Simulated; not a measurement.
# TbBi, a composed functional: a self-consistent calculation at fixed positions

Program: an electronic-structure code (development build), plane waves with its own PAW datasets. The cell is strained, with displaced atoms. It was generated, and needn't be a real material.

## Input

Lengths are in Å, energies in eV and positions fractional. Keys for the starting density, mixing and convergence are left out.

```yaml
crystal:
  lattice:
    - [0.02068, 3.11813, 3.14596]
    - [3.161236, 0.02232, 3.144321]
    - [3.174439, 3.129694, 0.009117]
  atoms:
    - { symbol: Tb, position: [0.977504, 0.031621, 0.979141], spin: 6.0 }
    - { symbol: Bi, position: [0.53824, 0.509772, 0.559615] }
kpoints:
  mp_grid: { grid: [3, 3, 3], shift: [0, 0, 0] }
magnetization:
  spin_polarized: true
scf:
  occupations: { method: fermi_dirac }
hamiltonian:
  pseudopotentials: { kind: paw }
  xc: { preset: r2scan0, exx: 0.093 }
basis:
  ecutwfc: 500
```

## Result

The hybrid ran on the mesh above. Its free energy and density were then corrected to a 5×5×5 mesh, by adding the change that an r2SCAN run showed between the two meshes.

- Free energy: -22367.5724 eV per cell, -11183.7862 eV per atom (its zero depends on the PAW datasets)
- Valence electrons: 34
- k-points at the start of the run: 14
- Spin: collinear
- Total spin moment of the cell: about 6.0 μB

Electrons near each atom are the smooth valence density's integral over a sphere (radii in Å: Tb 1.40, Bi 1.40). The spheres may overlap, only waves up to 11 Å⁻¹ are summed, and the values aren't ionic charges. The spin moments are the program's own, from other spheres that don't overlap.

| Atom | Electrons | Spin moment, μB |
|---|---|---|
| Tb 1 | 16.73 | 6.00 |
| Bi 2 | 13.22 | -0.04 |

Long-wave Fourier components of the smooth valence density, as its integral over the cell times exp(-iG·r), in electrons:

| h k l | d, Å | Re | Im |
|---|---|---|---|
| 1 1 1 | 3.642 | 5.54 | 7.02 |
| 0 0 1 | 3.628 | 4.00 | 5.23 |
| 1 0 0 | 3.610 | 3.59 | 4.12 |
| 0 1 0 | 3.608 | 3.22 | -1.98 |
| 0 1 1 | 3.157 | 19.5 | -4.36 |
| 1 1 0 | 3.141 | 19.8 | -3.17 |
| 1 0 1 | 3.113 | 18.0 | -1.61 |
| 1 2 1 | 2.229 | 12.5 | -4.59 |
| 1 1 2 | 2.229 | 11.1 | -2.75 |
| 1 0 -1 | 2.224 | 13.8 | 0.78 |
| 2 1 1 | 2.215 | 11.6 | -2.24 |
| 0 1 -1 | 2.207 | 13.0 | -1.20 |
| 1 -1 0 | 2.205 | 13.1 | 1.94 |
| 1 2 2 | 1.908 | 5.49 | 3.56 |

This state isn't known to be the ground state. A hybrid can settle in a wrong state on a partly filled d or f shell, so these values are doubtful.
